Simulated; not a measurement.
# Ca2Se2, PBE with spin-orbit coupling: a self-consistent calculation at fixed positions

Program: an electronic-structure code (development build), plane waves with its own PAW datasets. The cell is strained, with displaced atoms. It was generated, and needn't be a real material.

## Input

Lengths are in Å, energies in eV and positions fractional. Keys for the starting density, mixing and convergence are left out.

```yaml
crystal:
  lattice:
    - [-3.137777, 6.082482, 2.967093]
    - [2.988406, -0.068589, 2.954899]
    - [2.970572, 2.983016, -0.050755]
  atoms:
    - { symbol: Ca, position: [0.005699, 0.998066, 0.996087] }
    - { symbol: Ca, position: [0.498379, 0.511465, 0.994317] }
    - { symbol: Se, position: [0.24575, 0.749391, 0.501443] }
    - { symbol: Se, position: [0.747606, 0.244915, 0.501653] }
kpoints:
  mp_grid: { grid: [3, 5, 5], shift: [0.0, 0.5, 0.0] }
magnetization:
  noncollinear: true
  spin_orbit: true
scf:
  occupations: { method: fermi_dirac }
hamiltonian:
  pseudopotentials: { kind: paw_fr }
  xc: pbe
basis:
  ecutwfc: 420
```

## Result

- Free energy: -14580.3640 eV per cell, -3645.0910 eV per atom (its zero depends on the PAW datasets)
- Energy extrapolated to zero smearing: -14580.3640 eV per cell
- Valence electrons: 52
- k-points at the start of the run: 38
- Spin: spinor wavefunctions, with every site's spin moment under 0.01 μB

Electrons near each atom are the smooth valence density's integral over a sphere (radii in Å: Ca 1.40, Se 1.40). The spheres may overlap, only waves up to 11 Å⁻¹ are summed, and the values aren't ionic charges.

| Atom | Electrons |
|---|---|
| Ca 1 | 8.38 |
| Ca 2 | 8.38 |
| Se 3 | 15.12 |
| Se 4 | 15.10 |

Long-wave Fourier components of the smooth valence density, as its integral over the cell times exp(-iG·r), in electrons:

| h k l | d, Å | Re | Im |
|---|---|---|---|
| 1 0 0 | 7.029 | 0.17 | -0.38 |
| 1 0 1 | 3.637 | -0.15 | -0.37 |
| 0 1 0 | 3.612 | 0.36 | 0.55 |
| 0 1 1 | 3.581 | -0.33 | 0.46 |
| 2 0 0 | 3.515 | -11.5 | -1.34 |
| 1 -1 0 | 3.505 | -11.5 | 0.14 |
| 0 0 1 | 3.479 | -11.5 | 0.62 |
| 1 1 1 | 3.401 | -11.3 | -0.85 |
| 2 0 1 | 3.028 | 33.3 | 0.76 |
| 1 -1 -1 | 3.015 | 33.2 | 0.14 |
| 1 1 0 | 2.983 | 32.9 | 0.37 |
| 2 -1 0 | 2.810 | -0.53 | -0.95 |
| 1 0 -1 | 2.772 | -0.11 | -0.18 |
| 2 1 1 | 2.717 | 0.03 | -0.09 |

This state isn't known to be the ground state.
